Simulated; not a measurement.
# Ga2Hf4, BLYP: a self-consistent calculation at fixed positions

Program: an electronic-structure code (development build), plane waves with its own PAW datasets. The cell is a known structure type with other elements put in, then strained and with its atoms displaced. It was generated, and needn't be a real material.

## Input

Lengths are in Å, energies in eV and positions fractional. Keys for the starting density, mixing and convergence are left out.

```yaml
crystal:
  lattice:
    - [-0.094317, 0.107885, 5.368068]
    - [3.317, -3.247367, 2.556273]
    - [3.454983, 3.291033, -2.675461]
  atoms:
    - { symbol: Ga, position: [0.282368, 0.989912, 0.016441] }
    - { symbol: Ga, position: [0.728918, 0.0086, 0.970456] }
    - { symbol: Hf, position: [0.638793, 0.48732, 0.792995] }
    - { symbol: Hf, position: [0.160226, 0.161585, 0.504574] }
    - { symbol: Hf, position: [0.320925, 0.526054, 0.172394] }
    - { symbol: Hf, position: [0.814604, 0.874436, 0.504696] }
kpoints:
  mp_grid: { grid: [4, 4, 4], shift: [0.5, 0.0, 0.5] }
magnetization:
  spin_polarized: false
scf:
  occupations: { method: fermi_dirac }
  lower_state_search: "off"
hamiltonian:
  pseudopotentials: { kind: paw }
  xc: blyp
basis:
  ecutwfc: 420
```

## Result

- Free energy: -70566.8164 eV per cell, -11761.1361 eV per atom (its zero depends on the PAW datasets)
- Energy extrapolated to zero smearing: -70566.7154 eV per cell
- Valence electrons: 130
- k-points at the start of the run: 32
- Spin: not polarised

Electrons near each atom are the smooth valence density's integral over a sphere (radii in Å: Ga 1.40, Hf 1.40). The spheres may overlap, only waves up to 11 Å⁻¹ are summed, and the values aren't ionic charges.

| Atom | Electrons |
|---|---|
| Ga 1 | 12.54 |
| Ga 2 | 12.56 |
| Hf 3 | 23.97 |
| Hf 4 | 23.96 |
| Hf 5 | 23.94 |
| Hf 6 | 24.02 |

Long-wave Fourier components of the smooth valence density, as its integral over the cell times exp(-iG·r), in electrons:

| h k l | d, Å | Re | Im |
|---|---|---|---|
| 0 0 1 | 4.774 | -5.63 | 3.94 |
| 0 1 0 | 4.707 | 5.80 | -1.12 |
| 1 0 -1 | 4.278 | 4.44 | -1.65 |
| 1 0 0 | 4.258 | -6.65 | -1.19 |
| 1 1 0 | 4.132 | 7.31 | 2.90 |
| 1 1 -1 | 4.091 | -2.22 | 0.33 |
| 0 1 1 | 3.384 | -13.1 | 3.56 |
| 0 1 -1 | 3.321 | -21.6 | 3.93 |
| 2 1 -1 | 2.681 | 46.6 | 7.48 |
| 1 -1 -1 | 2.675 | -53.6 | -8.09 |
| 1 0 -2 | 2.655 | 47.4 | -1.03 |
| 1 -1 0 | 2.654 | 40.4 | 8.42 |
| 1 0 1 | 2.641 | -50.1 | -7.99 |
| 1 1 1 | 2.625 | 37.8 | 4.89 |

This state isn't known to be the ground state.
